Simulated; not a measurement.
# Bi3Se4Cr, r2SCAN: a self-consistent calculation at fixed positions

Program: an electronic-structure code (development build), plane waves with its own PAW datasets. The cell is a crystal's, with a point defect. It was generated, and needn't be a real material.

## Input

Lengths are in Å, energies in eV and positions fractional. Keys for the starting density, mixing and convergence are left out.

```yaml
crystal:
  lattice:
    - [4.548451, 0.013187, 0.009842]
    - [-2.262805, 3.713981, -0.071777]
    - [-2.239011, 0.987246, 13.951626]
  atoms:
    - { symbol: Bi, position: [0.02881, 0.993667, 0.002981] }
    - { symbol: Bi, position: [0.463978, 0.620692, 0.297444] }
    - { symbol: Bi, position: [0.562408, 0.432315, 0.71452] }
    - { symbol: Se, position: [0.095829, 0.863127, 0.412857] }
    - { symbol: Se, position: [0.931209, 0.145218, 0.585429] }
    - { symbol: Se, position: [0.282397, 0.757203, 0.863547] }
    - { symbol: Se, position: [0.713454, 0.295689, 0.13637] }
    - { symbol: Cr, position: [0.452502, 0.450694, 0.521005] }
kpoints:
  mp_grid: { grid: [5, 5, 2], shift: [0.0, 0.5, 0.5] }
magnetization:
  spin_polarized: false
scf:
  occupations: { method: gaussian, width: 0.0633 }
  lower_state_search: "off"
hamiltonian:
  pseudopotentials: { kind: paw }
  xc: r2scan
basis:
  ecutwfc: 500
```

## Result

- Free energy: -62526.7113 eV per cell, -7815.8389 eV per atom (its zero depends on the PAW datasets)
- Energy extrapolated to zero smearing: -62526.7002 eV per cell
- Valence electrons: 123
- k-points at the start of the run: 25
- Spin: not polarised

Electrons near each atom are the smooth valence density's integral over a sphere (radii in Å: Bi 1.40, Se 1.40, Cr 1.40). The spheres may overlap, only waves up to 11 Å⁻¹ are summed, and the values aren't ionic charges.

| Atom | Electrons |
|---|---|
| Bi 1 | 12.53 |
| Bi 2 | 12.61 |
| Bi 3 | 12.68 |
| Se 4 | 14.92 |
| Se 5 | 15.06 |
| Se 6 | 14.83 |
| Se 7 | 14.81 |
| Cr 8 | 13.15 |

Long-wave Fourier components of the smooth valence density, as its integral over the cell times exp(-iG·r), in electrons:

| h k l | d, Å | Re | Im |
|---|---|---|---|
| 0 0 1 | 13.972 | -12.9 | 1.68 |
| 0 0 2 | 6.986 | 12.4 | -2.02 |
| 0 0 3 | 4.657 | -5.43 | 2.16 |
| 1 0 0 | 3.869 | -3.10 | -5.28 |
| 1 -1 -1 | 3.845 | -18.9 | -7.64 |
| 1 0 -1 | 3.836 | -4.16 | 3.32 |
| 1 -1 0 | 3.821 | 13.3 | -5.65 |
| 0 1 0 | 3.716 | -3.62 | -0.24 |
| 0 1 1 | 3.639 | 10.1 | 2.57 |
| 1 0 1 | 3.630 | 8.84 | 2.12 |
| 1 -1 -2 | 3.604 | 8.32 | 3.90 |
| 1 0 -2 | 3.549 | -10.4 | -7.19 |
| 0 1 -1 | 3.545 | 5.84 | 3.86 |
| 1 -1 1 | 3.544 | -26.5 | -3.05 |

This state isn't known to be the ground state.
